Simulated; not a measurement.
# Pu10Ru6, r2SCAN: a self-consistent calculation at fixed positions

Program: an electronic-structure code (development build), plane waves with its own PAW datasets. The cell matches entry 1523245 of the Crystallography Open Database, at 1.008 times its volume per atom.

## Input

Lengths are in Å, energies in eV and positions fractional. Keys for the starting density, mixing and convergence are left out.

```yaml
crystal:
  lattice:
    - [0.0, 0.0, 5.761723]
    - [5.397762, -5.397762, 2.880861]
    - [5.397762, 5.397762, -2.880861]
  atoms:
    - { symbol: Pu, position: [0.219, 0.864, 0.302] }
    - { symbol: Pu, position: [0.083, 0.698, 0.864] }
    - { symbol: Pu, position: [0.781, 0.136, 0.698] }
    - { symbol: Pu, position: [0.917, 0.302, 0.136] }
    - { symbol: Pu, position: [0.281, 0.302, 0.864] }
    - { symbol: Pu, position: [0.417, 0.864, 0.698] }
    - { symbol: Pu, position: [0.719, 0.698, 0.136] }
    - { symbol: Pu, position: [0.583, 0.136, 0.302] }
    - { symbol: Pu, position: [0.75, 0.5, 0.5] }
    - { symbol: Pu, position: [0.25, 0.5, 0.5] }
    - { symbol: Ru, position: [0.25, 0.0, 0.0] }
    - { symbol: Ru, position: [0.75, 0.0, 0.0] }
    - { symbol: Ru, position: [0.657, 0.5, 0.814] }
    - { symbol: Ru, position: [0.157, 0.186, 0.5] }
    - { symbol: Ru, position: [0.343, 0.5, 0.186] }
    - { symbol: Ru, position: [0.843, 0.814, 0.5] }
kpoints:
  mp_grid: { grid: [4, 3, 3], shift: [0.0, 0.5, 0.5] }
magnetization:
  spin_polarized: false
scf:
  occupations: { method: fermi_dirac, width: 0.0336 }
hamiltonian:
  pseudopotentials: { kind: paw }
  xc: r2scan
basis:
  ecutwfc: 500
```

## Result

- Free energy: -186107.1830 eV per cell, -11631.6989 eV per atom (its zero depends on the PAW datasets)
- Energy extrapolated to zero smearing: -186107.0648 eV per cell
- Valence electrons: 256
- k-points at the start of the run: 19 (the crystal's symmetry wasn't imposed)
- Spin: not polarised

Electrons near each atom are the smooth valence density's integral over a sphere (radii in Å: Pu 1.40, Ru 1.40). The spheres may overlap, only waves up to 11 Å⁻¹ are summed, and the values aren't ionic charges.

| Atom | Electrons |
|---|---|
| Pu 1 | 13.39 |
| Pu 2 | 13.39 |
| Pu 3 | 13.39 |
| Pu 4 | 13.39 |
| Pu 5 | 13.39 |
| Pu 6 | 13.39 |
| Pu 7 | 13.39 |
| Pu 8 | 13.39 |
| Pu 9 | 13.61 |
| Pu 10 | 13.61 |
| Ru 11 | 15.36 |
| Ru 12 | 15.36 |
| Ru 13 | 15.30 |
| Ru 14 | 15.30 |
| Ru 15 | 15.30 |
| Ru 16 | 15.30 |

Long-wave Fourier components of the smooth valence density, as the integral over the cell of the density times exp(-iG·r), in electrons:

| h k l | d, Å | Re | Im |
|---|---|---|---|
| 0 0 1 | 7.634 | 2.25 | 0.00 |
| 0 1 0 | 7.634 | 2.25 | 0.00 |
| 0 1 1 | 5.398 | 9.82 | 0.01 |
| 0 1 -1 | 5.398 | 9.84 | 0.00 |
| 0 0 2 | 3.817 | 13.9 | 0.01 |
| 0 2 0 | 3.817 | 13.9 | 0.01 |
| 1 0 1 | 3.700 | -10.3 | 0.02 |
| 1 -1 0 | 3.700 | 10.3 | 0.02 |
| 1 1 1 | 3.700 | 10.3 | -0.01 |
| 1 -1 -1 | 3.700 | -10.3 | -0.01 |
| 1 0 -2 | 3.700 | 10.3 | 0.01 |
| 1 2 0 | 3.700 | -10.3 | 0.01 |
| 1 1 -2 | 3.700 | -10.3 | -0.02 |
| 1 2 -1 | 3.700 | 10.3 | -0.02 |

This state isn't known to be the ground state.
